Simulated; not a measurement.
# Na3Be3H9, a composed functional: a self-consistent calculation at fixed positions

Program: an electronic-structure code (development build), plane waves with its own PAW datasets. The cell is a slab in vacuum. It was generated, and needn't be a real material.

## Input

Lengths are in Å, energies in eV and positions fractional. Keys for the starting density, mixing and convergence are left out.

```yaml
crystal:
  lattice:
    - [3.365552, 0.0, 0.0]
    - [0.004727, -3.357443, 0.0]
    - [0.0, 0.0, 22.869676]
  atoms:
    - { symbol: Na, position: [0.505941, 0.509329, 0.110002] }
    - { symbol: Na, position: [0.543342, 0.503454, 0.25769] }
    - { symbol: Na, position: [0.576919, 0.504567, 0.404089] }
    - { symbol: Be, position: [0.981188, 0.024224, 0.037951] }
    - { symbol: Be, position: [0.034612, 0.033355, 0.187512] }
    - { symbol: Be, position: [0.030067, 0.020278, 0.330717] }
    - { symbol: H, position: [0.515993, 0.010731, 0.04081] }
    - { symbol: H, position: [0.530575, 0.004049, 0.183972] }
    - { symbol: H, position: [0.541967, 0.996926, 0.330736] }
    - { symbol: H, position: [0.994411, 0.021697, 0.109581] }
    - { symbol: H, position: [0.025747, 0.003798, 0.259375] }
    - { symbol: H, position: [0.064947, 0.026767, 0.406626] }
    - { symbol: H, position: [0.005908, 0.494543, 0.038704] }
    - { symbol: H, position: [0.044547, 0.498236, 0.183916] }
    - { symbol: H, position: [0.056966, 0.51338, 0.334632] }
kpoints:
  mp_grid: { grid: [5, 5, 1], shift: [0.5, 0.5, 0.0] }
magnetization:
  spin_polarized: false
scf:
  occupations: { method: fermi_dirac }
  lower_state_search: "off"
hamiltonian:
  pseudopotentials: { kind: paw }
  xc: { exchange: r2scan, correlation: pbe }
basis:
  ecutwfc: 500
```

## Result

- Free energy: -4891.5519 eV per cell, -326.1035 eV per atom (its zero depends on the PAW datasets)
- Energy extrapolated to zero smearing: -4891.5519 eV per cell
- Valence electrons: 42
- k-points at the start of the run: 13
- Spin: not polarised

Electrons near each atom are the smooth valence density's integral over a sphere (radii in Å: Na 1.40, Be 1.31, H 0.66). The spheres may overlap, only waves up to 11 Å⁻¹ are summed, and the values aren't ionic charges.

| Atom | Electrons |
|---|---|
| Na 1 | 8.38 |
| Na 2 | 8.38 |
| Na 3 | 8.30 |
| Be 4 | 1.81 |
| Be 5 | 1.99 |
| Be 6 | 2.01 |
| H 7 | 0.70 |
| H 8 | 0.71 |
| H 9 | 0.71 |
| H 10 | 0.70 |
| H 11 | 0.72 |
| H 12 | 0.66 |
| H 13 | 0.69 |
| H 14 | 0.71 |
| H 15 | 0.71 |

Long-wave Fourier components of the smooth valence density, as its integral over the cell times exp(-iG·r), in electrons:

| h k l | d, Å | Re | Im |
|---|---|---|---|
| 0 0 1 | 22.870 | 2.45 | -29.9 |
| 0 0 2 | 11.435 | -5.59 | -0.78 |
| 0 0 3 | 7.623 | 1.99 | -9.20 |
| 0 0 4 | 5.717 | -6.18 | -1.44 |
| 0 0 5 | 4.574 | 0.33 | -5.82 |
| 0 0 6 | 3.812 | -14.7 | 1.39 |
| 1 0 0 | 3.365 | -15.6 | 4.67 |
| 0 1 0 | 3.357 | -16.5 | 0.06 |
| 1 0 1 | 3.330 | 3.57 | 9.52 |
| 1 0 -1 | 3.330 | -2.92 | -13.6 |
| 0 1 1 | 3.322 | 1.06 | 12.1 |
| 0 1 -1 | 3.322 | 0.84 | -12.2 |
| 0 0 7 | 3.267 | 5.26 | 15.3 |
| 1 0 2 | 3.229 | 0.11 | 0.00 |

This state isn't known to be the ground state.
